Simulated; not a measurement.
# As6Ta2O2, RPBE: a self-consistent calculation at fixed positions

Program: an electronic-structure code (development build), plane waves with its own PAW datasets. The cell is a known structure type with other elements put in, at an estimated volume, with no exact symmetry. It was generated, and needn't be a real material.

## Input

Lengths are in Å, energies in eV and positions fractional. Keys for the starting density, mixing and convergence are left out.

```yaml
crystal:
  lattice:
    - [3.04238989, 5.2555988, -0.01488915]
    - [-2.97339431, 5.21576452, -0.02148436]
    - [0.00587043, -0.01868807, 5.35140237]
  atoms:
    - { symbol: As, position: [0.151881, 0.155265, 0.272871] }
    - { symbol: As, position: [0.801497, 0.334356, 0.740095] }
    - { symbol: As, position: [0.63888, 0.178784, 0.268778] }
    - { symbol: As, position: [0.841932, 0.814374, 0.750514] }
    - { symbol: As, position: [0.175909, 0.68169, 0.224523] }
    - { symbol: As, position: [0.329637, 0.831377, 0.75089] }
    - { symbol: Ta, position: [0.65837, 0.666671, 0.24473] }
    - { symbol: Ta, position: [0.363255, 0.301195, 0.752954] }
    - { symbol: O, position: [0.003579, 0.011659, 0.980353] }
    - { symbol: O, position: [0.991747, 0.006518, 0.495107] }
kpoints:
  mp_grid: { grid: [4, 4, 4], shift: [0.0, 0.5, 0.0] }
magnetization:
  spin_polarized: false
scf:
  occupations: { method: fermi_dirac }
  lower_state_search: "off"
hamiltonian:
  pseudopotentials: { kind: paw }
  xc: rpbe
basis:
  ecutwfc: 420
```

## Result

- Free energy: -50191.0693 eV per cell, -5019.1069 eV per atom (its zero depends on the PAW datasets)
- Energy extrapolated to zero smearing: -50190.9793 eV per cell
- Valence electrons: 128
- k-points at the start of the run: 32
- Spin: not polarised

Electrons near each atom are the smooth valence density's integral over a sphere (radii in Å: As 1.40, Ta 1.40, O 0.95). The spheres may overlap, only waves up to 11 Å⁻¹ are summed, and the values aren't ionic charges.

| Atom | Electrons |
|---|---|
| As 1 | 14.04 |
| As 2 | 14.02 |
| As 3 | 13.93 |
| As 4 | 13.90 |
| As 5 | 13.95 |
| As 6 | 13.98 |
| Ta 7 | 10.77 |
| Ta 8 | 10.80 |
| O 9 | 5.67 |
| O 10 | 5.70 |

Long-wave Fourier components of the smooth valence density, as its integral over the cell times exp(-iG·r), in electrons:

| h k l | d, Å | Re | Im |
|---|---|---|---|
| 0 0 1 | 5.351 | -1.52 | 0.87 |
| 1 0 0 | 5.246 | 8.46 | 0.59 |
| 1 1 0 | 5.235 | 17.9 | -0.92 |
| 0 1 0 | 5.186 | 14.7 | -0.08 |
| 1 1 -1 | 3.755 | -2.64 | 2.17 |
| 1 0 -1 | 3.749 | 8.17 | -1.87 |
| 1 0 1 | 3.743 | -7.70 | -2.58 |
| 0 1 -1 | 3.734 | 3.08 | 5.08 |
| 1 1 1 | 3.729 | 3.61 | 1.00 |
| 0 1 1 | 3.714 | -7.17 | 4.54 |
| 2 1 0 | 3.036 | 1.06 | -4.93 |
| 1 -1 0 | 3.008 | 1.31 | -8.07 |
| 1 2 0 | 3.002 | 2.22 | -2.01 |
| 0 0 2 | 2.676 | -57.1 | 1.94 |

This state isn't known to be the ground state.
